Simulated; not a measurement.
# Se3Bi2BrCu, a composed functional: a self-consistent calculation at fixed positions

Program: an electronic-structure code (development build), plane waves with its own PAW datasets. The cell is a stack of two films. It was generated, and needn't be a real material.

## Input

Lengths are in Å, energies in eV and positions fractional. Keys for the starting density, mixing and convergence are left out.

```yaml
crystal:
  lattice:
    - [3.841455, -0.073076, 0.005132]
    - [1.85744, 3.468269, 0.038778]
    - [0.01728, 0.140794, 14.318601]
  atoms:
    - { symbol: Se, position: [0.292548, 0.892077, 0.077944] }
    - { symbol: Se, position: [0.937162, 0.637775, 0.594253] }
    - { symbol: Se, position: [0.634843, 0.301492, 0.328633] }
    - { symbol: Bi, position: [0.343084, 0.926204, 0.470452] }
    - { symbol: Bi, position: [0.95759, 0.614662, 0.188433] }
    - { symbol: Br, position: [0.702087, 0.164603, 0.793891] }
    - { symbol: Cu, position: [0.951673, 0.515924, 0.859953] }
kpoints:
  mp_grid: { grid: [5, 5, 2], shift: [0.0, 0.0, 0.0] }
magnetization:
  spin_polarized: false
scf:
  occupations: { method: fermi_dirac, width: 0.0302 }
  lower_state_search: "off"
hamiltonian:
  pseudopotentials: { kind: paw }
  xc: { exchange: slater, correlation: pbe }
basis:
  ecutwfc: 420
```

## Result

- Free energy: -49189.1257 eV per cell, -7027.0180 eV per atom (its zero depends on the PAW datasets)
- Energy extrapolated to zero smearing: -49189.1248 eV per cell
- Valence electrons: 104
- k-points at the start of the run: 26
- Spin: not polarised

Electrons near each atom are the smooth valence density's integral over a sphere (radii in Å: Se 1.40, Bi 1.40, Br 1.40, Cu 1.40). The spheres may overlap, only waves up to 11 Å⁻¹ are summed, and the values aren't ionic charges.

| Atom | Electrons |
|---|---|
| Se 1 | 14.94 |
| Se 2 | 14.81 |
| Se 3 | 14.91 |
| Bi 4 | 12.69 |
| Bi 5 | 12.78 |
| Br 6 | 6.11 |
| Cu 7 | 18.36 |

Long-wave Fourier components of the smooth valence density, as its integral over the cell times exp(-iG·r), in electrons:

| h k l | d, Å | Re | Im |
|---|---|---|---|
| 0 0 1 | 14.316 | -1.61 | -7.56 |
| 0 0 2 | 7.158 | -0.01 | 2.81 |
| 0 0 3 | 4.772 | -20.5 | 4.34 |
| 0 0 4 | 3.579 | -23.7 | -24.3 |
| 0 1 0 | 3.502 | -14.4 | 13.7 |
| 1 0 0 | 3.421 | 17.2 | 4.80 |
| 0 1 1 | 3.418 | -6.85 | -7.74 |
| 0 1 -1 | 3.386 | 0.08 | 13.4 |
| 1 0 -1 | 3.333 | 14.7 | -23.3 |
| 1 0 1 | 3.322 | 2.92 | 11.6 |
| 1 1 0 | 3.315 | -16.4 | -6.32 |
| 1 1 1 | 3.239 | -5.09 | -26.2 |
| 1 1 -1 | 3.221 | -1.27 | 11.7 |
| 0 1 2 | 3.171 | 42.0 | 4.32 |

This state isn't known to be the ground state.
